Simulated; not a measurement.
# C8Sc6Ni2, a composed functional: a self-consistent calculation at fixed positions

Program: an electronic-structure code (development build), plane waves with its own PAW datasets. The cell is a known structure type with other elements put in, at an estimated volume. It was generated, and needn't be a real material.

## Input

Lengths are in Å, energies in eV and positions fractional. Keys for the starting density, mixing and convergence are left out.

```yaml
crystal:
  lattice:
    - [5.526183, 0.0, 0.0]
    - [2.763092, -6.040254, 0.0]
    - [1.462806, 0.0, -5.328855]
  atoms:
    - { symbol: C, position: [0.2901, 0.2582, 0.9187] }
    - { symbol: C, position: [0.4517, 0.2582, 0.0813] }
    - { symbol: C, position: [0.7099, 0.7418, 0.0813] }
    - { symbol: C, position: [0.5483, 0.7418, 0.9187] }
    - { symbol: C, position: [0.0466, 0.7438, 0.4184] }
    - { symbol: C, position: [0.2096, 0.7438, 0.5816] }
    - { symbol: C, position: [0.9534, 0.2562, 0.5816] }
    - { symbol: C, position: [0.7904, 0.2562, 0.4184] }
    - { symbol: Sc, position: [0.18953, 0.62094, 0.0] }
    - { symbol: Sc, position: [0.81047, 0.37906, 0.0] }
    - { symbol: Sc, position: [0.30846, 0.38308, 0.5] }
    - { symbol: Sc, position: [0.69154, 0.61692, 0.5] }
    - { symbol: Sc, position: [0.761, 0.0, 0.7621] }
    - { symbol: Sc, position: [0.239, 0.0, 0.2379] }
    - { symbol: Ni, position: [0.27099, 0.0, 0.72876] }
    - { symbol: Ni, position: [0.72901, 0.0, 0.27124] }
kpoints:
  mp_grid: { grid: [4, 3, 4], shift: [0.0, 0.5, 0.5] }
magnetization:
  spin_polarized: false
scf:
  occupations: { method: fermi_dirac }
  lower_state_search: "off"
hamiltonian:
  pseudopotentials: { kind: paw }
  xc:
    exchange: { pbe: { weight: 1.0, kappa: 1.103, mu: 0.1911 } }
    correlation: lda
basis:
  ecutwfc: 420
```

## Result

- Free energy: -26679.4411 eV per cell, -1667.4651 eV per atom (its zero depends on the PAW datasets)
- Energy extrapolated to zero smearing: -26679.3222 eV per cell
- Valence electrons: 134
- k-points at the start of the run: 24
- Spin: not polarised

Electrons near each atom are the smooth valence density's integral over a sphere (radii in Å: C 1.06, Sc 1.40, Ni 1.38). The spheres may overlap, only waves up to 11 Å⁻¹ are summed, and the values aren't ionic charges.

| Atom | Electrons |
|---|---|
| C 1 | 4.19 |
| C 2 | 4.19 |
| C 3 | 4.19 |
| C 4 | 4.19 |
| C 5 | 4.18 |
| C 6 | 4.18 |
| C 7 | 4.18 |
| C 8 | 4.18 |
| Sc 9 | 9.91 |
| Sc 10 | 9.91 |
| Sc 11 | 9.91 |
| Sc 12 | 9.91 |
| Sc 13 | 9.94 |
| Sc 14 | 9.94 |
| Ni 15 | 17.99 |
| Ni 16 | 17.99 |

Long-wave Fourier components of the smooth valence density, as the integral over the cell of the density times exp(-iG·r), in electrons:

| h k l | d, Å | Re | Im |
|---|---|---|---|
| 0 1 0 | 6.040 | 23.4 | 0.00 |
| 0 0 1 | 5.329 | -2.98 | 0.00 |
| 1 0 0 | 4.876 | -2.79 | 0.00 |
| 1 1 0 | 4.876 | -2.79 | 0.00 |
| 1 0 1 | 4.130 | 18.0 | 0.00 |
| 1 1 1 | 4.130 | 18.0 | 0.00 |
| 0 1 1 | 3.996 | -2.75 | 0.00 |
| 0 1 -1 | 3.996 | -2.75 | 0.00 |
| 1 0 -1 | 3.229 | -17.9 | 0.00 |
| 1 1 -1 | 3.229 | -17.9 | 0.00 |
| 1 2 0 | 3.213 | -2.90 | 0.00 |
| 1 -1 0 | 3.213 | -2.90 | 0.00 |
| 0 2 0 | 3.020 | 22.8 | 0.00 |
| 1 2 1 | 2.969 | -0.84 | 0.00 |

This state isn't known to be the ground state. Spin polarisation was switched off, and a magnetic state may lie much lower.
